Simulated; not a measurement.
# Er2S2, r2SCAN: a self-consistent calculation at fixed positions

Program: an electronic-structure code (development build), plane waves with its own PAW datasets. The cell is a slab in vacuum. It was generated, and needn't be a real material.

## Input

Lengths are in Å, energies in eV and positions fractional. Keys for the starting density, mixing and convergence are left out.

```yaml
crystal:
  lattice:
    - [3.900888, 0.0, 0.0]
    - [1.954307, -3.379398, 0.0]
    - [0.0, 0.0, 21.506777]
  atoms:
    - { symbol: Er, position: [0.091973, 0.033101, 0.043261] }
    - { symbol: Er, position: [0.393048, 0.481212, 0.178794] }
    - { symbol: S, position: [0.880184, 0.679186, 0.09506] }
    - { symbol: S, position: [0.134239, 0.053781, 0.253916] }
kpoints:
  mp_grid: { grid: [5, 5, 1], shift: [0.0, 0.0, 0.0] }
magnetization:
  spin_polarized: false
scf:
  occupations: { method: fermi_dirac }
  lower_state_search: standard
hamiltonian:
  pseudopotentials: { kind: paw }
  xc: r2scan
basis:
  ecutwfc: 500
```

## Result

- Free energy: -26009.8063 eV per cell, -6502.4516 eV per atom (its zero depends on the PAW datasets)
- Energy extrapolated to zero smearing: -26009.4506 eV per cell
- Valence electrons: 56
- k-points at the start of the run: 13
- Spin: not polarised

Electrons near each atom are the smooth valence density's integral over a sphere (radii in Å: Er 1.40, S 1.32). The spheres may overlap, only waves up to 11 Å⁻¹ are summed, and the values aren't ionic charges.

| Atom | Electrons |
|---|---|
| Er 1 | 20.33 |
| Er 2 | 20.04 |
| S 3 | 5.80 |
| S 4 | 5.24 |

Long-wave Fourier components of the smooth valence density, as its integral over the cell times exp(-iG·r), in electrons:

| h k l | d, Å | Re | Im |
|---|---|---|---|
| 0 0 1 | 21.507 | 35.0 | -34.7 |
| 0 0 2 | 10.753 | 1.18 | -32.2 |
| 0 0 3 | 7.169 | -6.51 | -9.93 |
| 0 0 4 | 5.377 | 5.89 | -2.13 |
| 0 0 5 | 4.301 | 12.8 | -11.2 |
| 0 0 6 | 3.584 | 6.79 | -21.5 |
| 1 1 0 | 3.380 | 20.2 | -1.68 |
| 0 1 0 | 3.379 | 1.41 | -3.16 |
| 1 0 0 | 3.377 | 5.43 | -18.5 |
| 1 1 1 | 3.339 | 17.5 | -17.1 |
| 1 1 -1 | 3.339 | 8.10 | 7.60 |
| 0 1 1 | 3.338 | 4.86 | 6.08 |
| 0 1 -1 | 3.338 | 8.67 | -9.02 |
| 1 0 1 | 3.336 | -2.93 | -6.56 |

This state isn't known to be the ground state.
